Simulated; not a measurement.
# Pd4Tm4, a composed functional: a self-consistent calculation at fixed positions

Program: an electronic-structure code (development build), plane waves with its own PAW datasets. The system is an isolated atom, molecule or cluster in a periodic box.

## Input

Lengths are in Å, energies in eV and positions fractional. Keys for the starting density, mixing and convergence are left out.

```yaml
crystal:
  lattice:
    - [13.943992, 0.0, 0.0]
    - [0.0, 13.943992, 0.0]
    - [0.0, 0.0, 13.943992]
  atoms:
    - { symbol: Pd, position: [0.5, 0.5, 0.5] }
    - { symbol: Tm, position: [0.614258881, 0.614258881, 0.614258881] }
    - { symbol: Tm, position: [0.614258881, 0.385741119, 0.385741119] }
    - { symbol: Tm, position: [0.385741119, 0.385741119, 0.614258881] }
    - { symbol: Tm, position: [0.385741119, 0.614258881, 0.385741119] }
    - { symbol: Pd, position: [0.271482237, 0.5, 0.5] }
    - { symbol: Pd, position: [0.5, 0.271482237, 0.5] }
    - { symbol: Pd, position: [0.728517763, 0.5, 0.5] }
kpoints:
  mp_grid: { grid: [1, 1, 1], shift: [0.0, 0.0, 0.0] }
magnetization:
  spin_polarized: false
scf:
  occupations: { method: fermi_dirac }
  lower_state_search: "off"
hamiltonian:
  pseudopotentials: { kind: paw }
  xc: { exchange: { rpbe: 0.83, rpw86: 0.17 }, correlation: lda }
basis:
  ecutwfc: 420
```

## Result

- Free energy: -80209.6704 eV per cell, -10026.2088 eV per atom (its zero depends on the PAW datasets)
- Energy extrapolated to zero smearing: -80208.8465 eV per cell
- Valence electrons: 164
- k-points at the start of the run: 1
- Spin: not polarised

Electrons near each atom are the smooth valence density's integral over a sphere (radii in Å: Pd 1.40, Tm 1.40). The spheres may overlap, only waves up to 11 Å⁻¹ are summed, and the values aren't ionic charges.

| Atom | Electrons |
|---|---|
| Pd 1 | 17.29 |
| Tm 2 | 20.87 |
| Tm 3 | 20.91 |
| Tm 4 | 20.91 |
| Tm 5 | 20.87 |
| Pd 6 | 17.15 |
| Pd 7 | 17.17 |
| Pd 8 | 17.15 |

Long-wave Fourier components of the smooth valence density, as its integral over the cell times exp(-iG·r), in electrons:

| h k l | d, Å | Re | Im |
|---|---|---|---|
| 0 0 1 | 13.944 | -138 | 0.00 |
| 0 1 0 | 13.944 | -123 | -17.6 |
| 1 0 0 | 13.944 | -107 | 0.00 |
| 0 1 1 | 9.860 | 104 | 17.3 |
| 0 1 -1 | 9.860 | 104 | 17.3 |
| 1 0 1 | 9.860 | 88.9 | 0.00 |
| 1 0 -1 | 9.860 | 89.0 | 0.00 |
| 1 1 0 | 9.860 | 73.9 | 17.3 |
| 1 -1 0 | 9.860 | 73.9 | -17.3 |
| 1 1 1 | 8.051 | -60.4 | -40.9 |
| 1 1 -1 | 8.051 | -60.5 | 7.06 |
| 1 -1 1 | 8.051 | -60.4 | 40.9 |
| 1 -1 -1 | 8.051 | -60.5 | -7.06 |
| 0 0 2 | 6.972 | 78.1 | 0.00 |

This state isn't known to be the ground state.
